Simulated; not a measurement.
# NaCrSe2, a composed functional: a self-consistent calculation at fixed positions

Program: an electronic-structure code (development build), plane waves with its own PAW datasets. The cell is strained, with displaced atoms. It was generated, and needn't be a real material.

## Input

Lengths are in Å, energies in eV and positions fractional. Keys for the starting density, mixing and convergence are left out.

```yaml
crystal:
  lattice:
    - [1.838273, 3.142558, -0.002882]
    - [-1.8662, 3.158682, 0.022907]
    - [-0.037302, -2.079517, 6.686029]
  atoms:
    - { symbol: Na, position: [0.508828, 0.472462, 0.490434] }
    - { symbol: Cr, position: [0.022043, 0.975542, 0.049667], spin: 3.0 }
    - { symbol: Se, position: [0.31786, 0.263342, 0.799939] }
    - { symbol: Se, position: [0.717452, 0.771277, 0.226852] }
kpoints:
  mp_grid: { grid: [6, 6, 3], shift: [0, 0, 0] }
magnetization:
  spin_polarized: true
scf:
  occupations: { method: fermi_dirac }
hamiltonian:
  pseudopotentials: { kind: paw }
  xc: { preset: r2scan0, exx: 0.323 }
basis:
  ecutwfc: 500
```

## Result

- Free energy: -15827.3272 eV per cell, -3956.8318 eV per atom (its zero depends on the PAW datasets)
- Energy extrapolated to zero smearing: -15827.3272 eV per cell
- Valence electrons: 55
- k-points at the start of the run: 56
- Spin: collinear
- Total spin moment of the cell: about 3.0 μB

Electrons near each atom are the smooth valence density's integral over a sphere (radii in Å: Na 1.40, Cr 1.40, Se 1.40). The spheres may overlap, only waves up to 11 Å⁻¹ are summed, and the values aren't ionic charges. The spin moments are the program's own, from other spheres that don't overlap.

| Atom | Electrons | Spin moment, μB |
|---|---|---|
| Na 1 | 8.37 | -0.01 |
| Cr 2 | 13.24 | 2.92 |
| Se 3 | 15.10 | -0.16 |
| Se 4 | 15.43 | -0.07 |

Long-wave Fourier components of the smooth valence density, as the integral over the cell of the density times exp(-iG·r), in electrons:

| h k l | d, Å | Re | Im |
|---|---|---|---|
| 0 0 1 | 6.692 | 10.5 | -4.86 |
| 0 0 2 | 3.346 | -5.78 | -1.41 |
| 0 1 0 | 3.173 | 3.39 | 0.27 |
| 1 0 0 | 3.138 | -4.24 | -0.12 |
| 1 1 -1 | 3.109 | 3.60 | 2.42 |
| 0 1 -1 | 3.040 | -6.37 | 5.53 |
| 1 0 -1 | 3.040 | -6.14 | 1.43 |
| 1 1 0 | 3.011 | -4.58 | 5.54 |
| 0 1 1 | 2.720 | 34.4 | -3.73 |
| 1 0 1 | 2.676 | 31.0 | -7.05 |
| 1 1 -2 | 2.661 | 32.9 | 4.13 |
| 1 0 -2 | 2.504 | -1.54 | 4.72 |
| 0 1 -2 | 2.487 | -9.21 | 4.85 |
| 1 1 1 | 2.486 | -7.25 | -0.57 |

This state isn't known to be the ground state.
